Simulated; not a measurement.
# Rh2Li2O4, PBE: a self-consistent calculation at fixed positions

Program: an electronic-structure code (development build), plane waves with its own PAW datasets. The cell is strained, with displaced atoms. It was generated, and needn't be a real material.

## Input

Lengths are in Å, energies in eV and positions fractional. Keys for the starting density, mixing and convergence are left out.

```yaml
crystal:
  lattice:
    - [4.65468, 2.632713, 0.03365]
    - [-1.564477, 2.655086, -0.000665]
    - [1.578641, 0.891994, 4.662882]
  atoms:
    - { symbol: Rh, position: [0.98098, 0.995793, 0.994898] }
    - { symbol: Rh, position: [0.521292, 0.519693, 0.016941] }
    - { symbol: Li, position: [0.040895, 0.473086, 0.453084] }
    - { symbol: Li, position: [0.472392, 0.013558, 0.526097] }
    - { symbol: O, position: [0.262707, 0.469133, 0.758467] }
    - { symbol: O, position: [0.789946, 0.978784, 0.730291] }
    - { symbol: O, position: [0.240231, 0.982379, 0.271071] }
    - { symbol: O, position: [0.76144, 0.507956, 0.220436] }
kpoints:
  mp_grid: { grid: [4, 6, 4], shift: [0.5, 0.0, 0.5] }
magnetization:
  spin_polarized: false
scf:
  occupations: { method: fermi_dirac }
  lower_state_search: "off"
hamiltonian:
  pseudopotentials: { kind: paw }
  xc: pbe
basis:
  ecutwfc: 420
```

## Result

- Free energy: -15483.2415 eV per cell, -1935.4052 eV per atom (its zero depends on the PAW datasets)
- Energy extrapolated to zero smearing: -15483.2294 eV per cell
- Valence electrons: 64
- k-points at the start of the run: 48
- Spin: not polarised

Electrons near each atom are the smooth valence density's integral over a sphere (radii in Å: Rh 1.40, Li 1.40, O 0.95). The spheres may overlap, only waves up to 11 Å⁻¹ are summed, and the values aren't ionic charges.

| Atom | Electrons |
|---|---|
| Rh 1 | 16.64 |
| Rh 2 | 16.42 |
| Li 3 | 3.65 |
| Li 4 | 3.33 |
| O 5 | 5.63 |
| O 6 | 5.63 |
| O 7 | 5.61 |
| O 8 | 5.74 |

Long-wave Fourier components of the smooth valence density, as the integral over the cell of the density times exp(-iG·r), in electrons:

| h k l | d, Å | Re | Im |
|---|---|---|---|
| 1 0 0 | 4.971 | 1.61 | 2.27 |
| 0 0 1 | 4.651 | 22.6 | -1.18 |
| 1 0 1 | 4.270 | 0.17 | 6.00 |
| 0 1 0 | 3.081 | 0.12 | 1.59 |
| 1 0 -1 | 2.905 | -0.16 | 3.29 |
| 1 -1 0 | 2.638 | 18.0 | 0.60 |
| 2 0 1 | 2.632 | 12.0 | -0.52 |
| 1 1 0 | 2.600 | 15.1 | -0.96 |
| 0 1 -1 | 2.569 | -2.78 | -0.35 |
| 0 1 1 | 2.568 | -0.91 | 3.68 |
| 1 -1 1 | 2.516 | 6.22 | 2.37 |
| 1 0 2 | 2.487 | 2.95 | 5.50 |
| 2 0 0 | 2.486 | 5.48 | 2.05 |
| 1 1 1 | 2.482 | 5.04 | -2.03 |

This state isn't known to be the ground state.
